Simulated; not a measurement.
# Cd2Zr4Sb8, a composed functional: a self-consistent calculation at fixed positions

Program: an electronic-structure code (development build), plane waves with its own PAW datasets. The cell is a known structure type with other elements put in, at an estimated volume. It was generated, and needn't be a real material.

## Input

Lengths are in Å, energies in eV and positions fractional. Keys for the starting density, mixing and convergence are left out.

```yaml
crystal:
  lattice:
    - [0.0, 5.570587, 5.570587]
    - [5.570587, 0.0, 5.570587]
    - [5.570587, 5.570587, 0.0]
  atoms:
    - { symbol: Cd, position: [0.0, 0.0, 0.0] }
    - { symbol: Cd, position: [0.25, 0.25, 0.25] }
    - { symbol: Zr, position: [0.625, 0.625, 0.625] }
    - { symbol: Zr, position: [0.125, 0.625, 0.625] }
    - { symbol: Zr, position: [0.625, 0.625, 0.125] }
    - { symbol: Zr, position: [0.625, 0.125, 0.625] }
    - { symbol: Sb, position: [0.394, 0.394, 0.394] }
    - { symbol: Sb, position: [0.432, 0.856, 0.856] }
    - { symbol: Sb, position: [0.394, 0.394, 0.818] }
    - { symbol: Sb, position: [0.856, 0.432, 0.856] }
    - { symbol: Sb, position: [0.818, 0.394, 0.394] }
    - { symbol: Sb, position: [0.856, 0.856, 0.856] }
    - { symbol: Sb, position: [0.394, 0.818, 0.394] }
    - { symbol: Sb, position: [0.856, 0.856, 0.432] }
kpoints:
  mp_grid: { grid: [3, 3, 3], shift: [0.0, 0.0, 0.0] }
magnetization:
  spin_polarized: false
scf:
  occupations: { method: fermi_dirac }
  lower_state_search: "off"
hamiltonian:
  pseudopotentials: { kind: paw }
  xc:
    exchange: { pbe: { weight: 1.0, kappa: 0.456, mu: 0.273 } }
    correlation: lda
basis:
  ecutwfc: 420
```

## Result

- Free energy: -86214.6417 eV per cell, -6158.1887 eV per atom (its zero depends on the PAW datasets)
- Energy extrapolated to zero smearing: -86214.5874 eV per cell
- Valence electrons: 208
- k-points at the start of the run: 4
- Spin: not polarised

Electrons near each atom are the smooth valence density's integral over a sphere (radii in Å: Cd 1.40, Zr 1.40, Sb 1.40). The spheres may overlap, only waves up to 11 Å⁻¹ are summed, and the values aren't ionic charges.

| Atom | Electrons |
|---|---|
| Cd 1 | 18.84 |
| Cd 2 | 18.84 |
| Zr 3 | 10.75 |
| Zr 4 | 10.75 |
| Zr 5 | 10.75 |
| Zr 6 | 10.75 |
| Sb 7 | 13.58 |
| Sb 8 | 13.58 |
| Sb 9 | 13.58 |
| Sb 10 | 13.58 |
| Sb 11 | 13.58 |
| Sb 12 | 13.58 |
| Sb 13 | 13.58 |
| Sb 14 | 13.58 |

Long-wave Fourier components of the smooth valence density, as its integral over the cell times exp(-iG·r), in electrons:

| h k l | d, Å | Re | Im |
|---|---|---|---|
| 0 0 1 | 6.432 | -9.30 | 9.30 |
| 0 1 0 | 6.432 | -9.30 | 9.30 |
| 1 0 0 | 6.432 | -9.30 | 9.30 |
| 1 1 1 | 6.432 | -9.30 | -9.30 |
| 0 1 -1 | 3.939 | 36.0 | 0.00 |
| 1 0 -1 | 3.939 | 36.0 | 0.00 |
| 1 1 2 | 3.939 | 36.0 | 0.00 |
| 1 2 1 | 3.939 | 36.0 | 0.00 |
| 1 -1 0 | 3.939 | 36.0 | 0.00 |
| 2 1 1 | 3.939 | 36.0 | 0.00 |
| 0 1 2 | 3.359 | 20.5 | 20.5 |
| 0 2 1 | 3.359 | 20.5 | 20.5 |
| 1 0 2 | 3.359 | 20.5 | 20.5 |
| 1 2 2 | 3.359 | 20.5 | -20.5 |

This state isn't known to be the ground state.
